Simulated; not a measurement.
# N8P4Li4, PBE: a self-consistent calculation at fixed positions

Program: an electronic-structure code (development build), plane waves with its own PAW datasets. The cell is a slab in vacuum. It was generated, and needn't be a real material.

## Input

Lengths are in Å, energies in eV and positions fractional. Keys for the starting density, mixing and convergence are left out.

```yaml
crystal:
  lattice:
    - [4.604123, 0.0, 0.0]
    - [2.454122, -4.306617, 0.0]
    - [0.0, 0.0, 18.493655]
  atoms:
    - { symbol: "N", position: [0.167224, 0.629087, 0.185275] }
    - { symbol: "N", position: [0.886358, 0.218491, 0.398495] }
    - { symbol: "N", position: [0.518259, 0.06166, 0.156025] }
    - { symbol: "N", position: [0.28064, 0.59307, 0.357911] }
    - { symbol: "N", position: [0.742532, 0.467393, 0.114083] }
    - { symbol: "N", position: [0.469837, 0.019987, 0.328211] }
    - { symbol: "N", position: [0.009496, 0.758181, 0.046247] }
    - { symbol: "N", position: [0.731644, 0.322459, 0.255845] }
    - { symbol: P, position: [0.871739, 0.728673, 0.129569] }
    - { symbol: P, position: [0.613385, 0.278277, 0.335884] }
    - { symbol: P, position: [0.501539, 0.399232, 0.180308] }
    - { symbol: P, position: [0.269511, 0.933237, 0.390228] }
    - { symbol: Li, position: [0.469759, 0.442643, 0.021134] }
    - { symbol: Li, position: [0.197216, 0.022055, 0.232925] }
    - { symbol: Li, position: [0.160202, 0.092556, 0.069694] }
    - { symbol: Li, position: [0.901256, 0.657828, 0.29125] }
kpoints:
  mp_grid: { grid: [5, 4, 1], shift: [0.0, 0.5, 0.0] }
magnetization:
  spin_polarized: false
scf:
  occupations: { method: fermi_dirac }
  lower_state_search: "off"
hamiltonian:
  pseudopotentials: { kind: paw }
  xc: pbe
basis:
  ecutwfc: 420
```

## Result

- Free energy: -6917.9225 eV per cell, -432.3702 eV per atom (its zero depends on the PAW datasets)
- Energy extrapolated to zero smearing: -6917.8349 eV per cell
- Valence electrons: 72
- k-points at the start of the run: 10
- Spin: not polarised

Electrons near each atom are the smooth valence density's integral over a sphere (radii in Å: N 1.02, P 1.39, Li 1.40). The spheres may overlap, only waves up to 11 Å⁻¹ are summed, and the values aren't ionic charges.

| Atom | Electrons |
|---|---|
| N 1 | 5.73 |
| N 2 | 5.25 |
| N 3 | 5.19 |
| N 4 | 5.19 |
| N 5 | 5.12 |
| N 6 | 5.21 |
| N 7 | 4.85 |
| N 8 | 5.32 |
| P 9 | 7.35 |
| P 10 | 7.67 |
| P 11 | 8.01 |
| P 12 | 6.26 |
| Li 13 | 2.81 |
| Li 14 | 3.25 |
| Li 15 | 2.91 |
| Li 16 | 3.16 |

Long-wave Fourier components of the smooth valence density, as its integral over the cell times exp(-iG·r), in electrons:

| h k l | d, Å | Re | Im |
|---|---|---|---|
| 0 0 1 | 18.494 | 7.84 | -52.1 |
| 0 0 2 | 9.247 | -12.5 | -3.49 |
| 0 0 3 | 6.165 | 5.31 | -12.5 |
| 0 0 4 | 4.623 | -13.9 | -4.48 |
| 0 1 0 | 4.307 | -3.14 | -2.06 |
| 0 1 1 | 4.194 | -7.78 | 7.58 |
| 0 1 -1 | 4.194 | -1.75 | 3.39 |
| 1 1 0 | 4.119 | 8.06 | 4.83 |
| 1 1 1 | 4.021 | 0.35 | 0.89 |
| 1 1 -1 | 4.021 | -5.94 | 10.1 |
| 1 0 0 | 4.000 | -1.51 | 0.84 |
| 1 0 1 | 3.910 | 3.42 | 5.41 |
| 1 0 -1 | 3.910 | 1.21 | -1.46 |
| 0 1 2 | 3.904 | 5.51 | 8.60 |

This state isn't known to be the ground state.
